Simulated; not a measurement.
# Tb2Si4Ag4, r2SCAN: a self-consistent calculation at fixed positions

Program: an electronic-structure code (development build), plane waves with its own PAW datasets. The cell is strained, with displaced atoms. It was generated, and needn't be a real material.

## Input

Lengths are in Å, energies in eV and positions fractional. Keys for the starting density, mixing and convergence are left out.

```yaml
crystal:
  lattice:
    - [-0.062852, 8.298072, -0.059107]
    - [4.166147, -0.031426, 0.051982]
    - [1.99988, 2.09717, -5.205136]
  atoms:
    - { symbol: Tb, position: [0.02464, 0.029961, 0.976538] }
    - { symbol: Tb, position: [0.506996, 0.02798, 0.977361] }
    - { symbol: Si, position: [0.216468, 0.377529, 0.218107] }
    - { symbol: Si, position: [0.679967, 0.390135, 0.209566] }
    - { symbol: Si, position: [0.303216, 0.633285, 0.81568] }
    - { symbol: Si, position: [0.800293, 0.614468, 0.795847] }
    - { symbol: Ag, position: [0.368913, 0.227477, 0.495087] }
    - { symbol: Ag, position: [0.886386, 0.236182, 0.505358] }
    - { symbol: Ag, position: [0.132393, 0.74233, 0.486692] }
    - { symbol: Ag, position: [0.639438, 0.749885, 0.474203] }
kpoints:
  mp_grid: { grid: [3, 5, 4], shift: [0.5, 0.5, 0.0] }
magnetization:
  spin_polarized: false
scf:
  occupations: { method: fermi_dirac }
  lower_state_search: standard
hamiltonian:
  pseudopotentials: { kind: paw }
  xc: r2scan
basis:
  ecutwfc: 500
```

## Result

- Free energy: -52877.9673 eV per cell, -5287.7967 eV per atom (its zero depends on the PAW datasets)
- Energy extrapolated to zero smearing: -52877.8291 eV per cell
- Valence electrons: 130
- k-points at the start of the run: 31
- Spin: not polarised

Electrons near each atom are the smooth valence density's integral over a sphere (radii in Å: Tb 1.40, Si 1.40, Ag 1.40). The spheres may overlap, only waves up to 11 Å⁻¹ are summed, and the values aren't ionic charges.

| Atom | Electrons |
|---|---|
| Tb 1 | 16.78 |
| Tb 2 | 16.83 |
| Si 3 | 3.86 |
| Si 4 | 3.68 |
| Si 5 | 3.69 |
| Si 6 | 3.64 |
| Ag 7 | 18.42 |
| Ag 8 | 18.27 |
| Ag 9 | 18.33 |
| Ag 10 | 18.29 |

Long-wave Fourier components of the smooth valence density, as its integral over the cell times exp(-iG·r), in electrons:

| h k l | d, Å | Re | Im |
|---|---|---|---|
| 1 0 0 | 7.672 | 0.96 | -3.01 |
| 1 0 1 | 5.367 | -2.22 | 1.16 |
| 0 0 1 | 5.215 | -31.2 | 0.37 |
| 0 1 0 | 3.902 | 24.0 | -4.66 |
| 2 0 1 | 3.874 | 20.5 | -0.86 |
| 2 0 0 | 3.836 | 17.5 | -5.19 |
| 0 1 1 | 3.835 | 21.7 | -0.39 |
| 1 0 -1 | 3.706 | -2.29 | -2.57 |
| 1 -1 0 | 3.704 | 1.03 | -1.05 |
| 1 1 1 | 3.633 | 2.77 | 0.84 |
| 1 1 0 | 3.288 | -2.47 | -2.26 |
| 1 -1 -1 | 3.257 | -0.54 | 0.14 |
| 2 -1 0 | 2.961 | -22.6 | 7.46 |
| 2 1 1 | 2.918 | -23.4 | -7.82 |

This state isn't known to be the ground state.
